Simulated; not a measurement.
# Ba2V4O4, r2SCAN: a self-consistent calculation at fixed positions

Program: an electronic-structure code (development build), plane waves with its own PAW datasets. The cell is a known structure type with other elements put in, at an estimated volume. It was generated, and needn't be a real material.

## Input

Lengths are in Å, energies in eV and positions fractional. Keys for the starting density, mixing and convergence are left out.

```yaml
crystal:
  lattice:
    - [0.0, 5.73244578, 0.0]
    - [5.73244578, 0.0, 0.0]
    - [2.86622289, 2.86622289, -5.04118701]
  atoms:
    - { symbol: Ba, position: [0.875, 0.125, 0.75] }
    - { symbol: Ba, position: [0.125, 0.875, 0.25] }
    - { symbol: V, position: [0.5, 0.5, 0.0] }
    - { symbol: V, position: [0.5, 0.0, 0.5] }
    - { symbol: V, position: [0.0, 0.5, 0.0] }
    - { symbol: V, position: [0.5, 0.5, 0.5] }
    - { symbol: O, position: [0.385, 0.135, 0.73] }
    - { symbol: O, position: [0.135, 0.385, 0.23] }
    - { symbol: O, position: [0.615, 0.865, 0.27] }
    - { symbol: O, position: [0.865, 0.615, 0.77] }
kpoints:
  mp_grid: { grid: [4, 4, 4], shift: [0.0, 0.0, 0.0] }
magnetization:
  spin_polarized: false
scf:
  occupations: { method: gaussian, width: 0.0539 }
  lower_state_search: "off"
hamiltonian:
  pseudopotentials: { kind: paw }
  xc: r2scan
basis:
  ecutwfc: 500
```

## Result

- Free energy: -25874.6207 eV per cell, -2587.4621 eV per atom (its zero depends on the PAW datasets)
- Energy extrapolated to zero smearing: -25874.6146 eV per cell
- Valence electrons: 96
- k-points at the start of the run: 13
- Spin: not polarised

Electrons near each atom are the smooth valence density's integral over a sphere (radii in Å: Ba 1.40, V 1.40, O 0.95). The spheres may overlap, only waves up to 11 Å⁻¹ are summed, and the values aren't ionic charges.

| Atom | Electrons |
|---|---|
| Ba 1 | 7.46 |
| Ba 2 | 7.46 |
| V 3 | 12.68 |
| V 4 | 12.68 |
| V 5 | 12.68 |
| V 6 | 12.68 |
| O 7 | 5.80 |
| O 8 | 5.80 |
| O 9 | 5.80 |
| O 10 | 5.80 |

Long-wave Fourier components of the smooth valence density, as its integral over the cell times exp(-iG·r), in electrons:

| h k l | d, Å | Re | Im |
|---|---|---|---|
| 0 1 0 | 4.983 | -13.5 | 0.00 |
| 0 1 1 | 4.983 | -13.5 | 0.00 |
| 1 0 0 | 4.983 | -13.5 | 0.00 |
| 1 0 1 | 4.983 | 13.5 | 0.00 |
| 1 1 0 | 3.159 | -10.6 | 0.00 |
| 1 1 2 | 3.159 | 10.6 | 0.00 |
| 1 -1 1 | 3.159 | 10.6 | 0.00 |
| 1 -1 -1 | 3.159 | -10.6 | 0.00 |
| 0 1 2 | 2.899 | -22.8 | 0.00 |
| 0 1 -1 | 2.899 | -22.8 | 0.00 |
| 1 0 2 | 2.899 | -22.8 | 0.00 |
| 1 0 -1 | 2.899 | 22.8 | 0.00 |
| 0 2 1 | 2.866 | 23.4 | 0.00 |
| 2 0 1 | 2.866 | -23.4 | 0.00 |

This state isn't known to be the ground state.
